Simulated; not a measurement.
# ZrCs2Cl6, a composed functional: a self-consistent calculation at fixed positions

Program: an electronic-structure code (development build), plane waves with its own PAW datasets. The cell is a slab in vacuum. It was generated, and needn't be a real material.

## Input

Lengths are in Å, energies in eV and positions fractional. Keys for the starting density, mixing and convergence are left out.

```yaml
crystal:
  lattice:
    - [7.219349, 0.0, 0.0]
    - [-3.56012, -6.117352, 0.0]
    - [0.0, 0.0, 20.0098038]
  atoms:
    - { symbol: Zr, position: [0.196425, 0.85791, 0.50342191] }
    - { symbol: Cs, position: [0.552452, 0.526911, 0.57520823] }
    - { symbol: Cs, position: [0.854198, 0.184487, 0.42479177] }
    - { symbol: Cl, position: [0.537677, 0.02606, 0.56955231] }
    - { symbol: Cl, position: [0.340451, 0.683634, 0.43478423] }
    - { symbol: Cl, position: [0.883354, 0.702399, 0.43209358] }
    - { symbol: Cl, position: [0.051934, 0.017302, 0.57253189] }
    - { symbol: Cl, position: [0.061886, 0.539002, 0.56944407] }
    - { symbol: Cl, position: [0.338626, 0.166016, 0.43186816] }
kpoints:
  mp_grid: { grid: [3, 3, 1], shift: [0.0, 0.0, 0.0] }
magnetization:
  spin_polarized: false
scf:
  occupations: { method: fermi_dirac }
  lower_state_search: "off"
hamiltonian:
  pseudopotentials: { kind: paw }
  xc: { exchange: { pbe: 0.11, slater: 0.89 }, correlation: lyp }
efield:
  axis: 3
  dipole_correction: true
  amplitude: -0.247
basis:
  ecutwfc: 420
```

## Result

- Free energy: -21187.9957 eV per cell, -2354.2217 eV per atom (its zero depends on the PAW datasets)
- Energy extrapolated to zero smearing: -21187.9957 eV per cell
- Valence electrons: 72
- k-points at the start of the run: 5
- Spin: not polarised

Electrons near each atom are the smooth valence density's integral over a sphere (radii in Å: Zr 1.40, Cs 1.40, Cl 1.28). The spheres may overlap, only waves up to 11 Å⁻¹ are summed, and the values aren't ionic charges.

| Atom | Electrons |
|---|---|
| Zr 1 | 10.28 |
| Cs 2 | 6.65 |
| Cs 3 | 6.64 |
| Cl 4 | 6.19 |
| Cl 5 | 6.22 |
| Cl 6 | 6.21 |
| Cl 7 | 6.24 |
| Cl 8 | 6.23 |
| Cl 9 | 6.23 |

Long-wave Fourier components of the smooth valence density, as its integral over the cell times exp(-iG·r), in electrons:

| h k l | d, Å | Re | Im |
|---|---|---|---|
| 0 0 1 | 20.010 | -64.9 | 0.73 |
| 0 0 2 | 10.005 | 46.2 | -1.11 |
| 0 0 3 | 6.670 | -22.1 | 0.99 |
| 1 0 0 | 6.240 | 4.42 | -10.8 |
| 1 -1 0 | 6.196 | -5.92 | -9.28 |
| 0 1 0 | 6.117 | 7.11 | 8.50 |
| 1 0 1 | 5.957 | -3.91 | 9.26 |
| 1 0 -1 | 5.957 | -4.50 | 12.0 |
| 1 -1 1 | 5.918 | 6.62 | 9.88 |
| 1 -1 -1 | 5.918 | 5.10 | 8.27 |
| 0 1 1 | 5.850 | -7.68 | -9.18 |
| 0 1 -1 | 5.850 | -6.07 | -7.64 |
| 1 0 2 | 5.294 | 3.19 | -8.01 |
| 1 0 -2 | 5.294 | 4.02 | -12.2 |

This state isn't known to be the ground state.
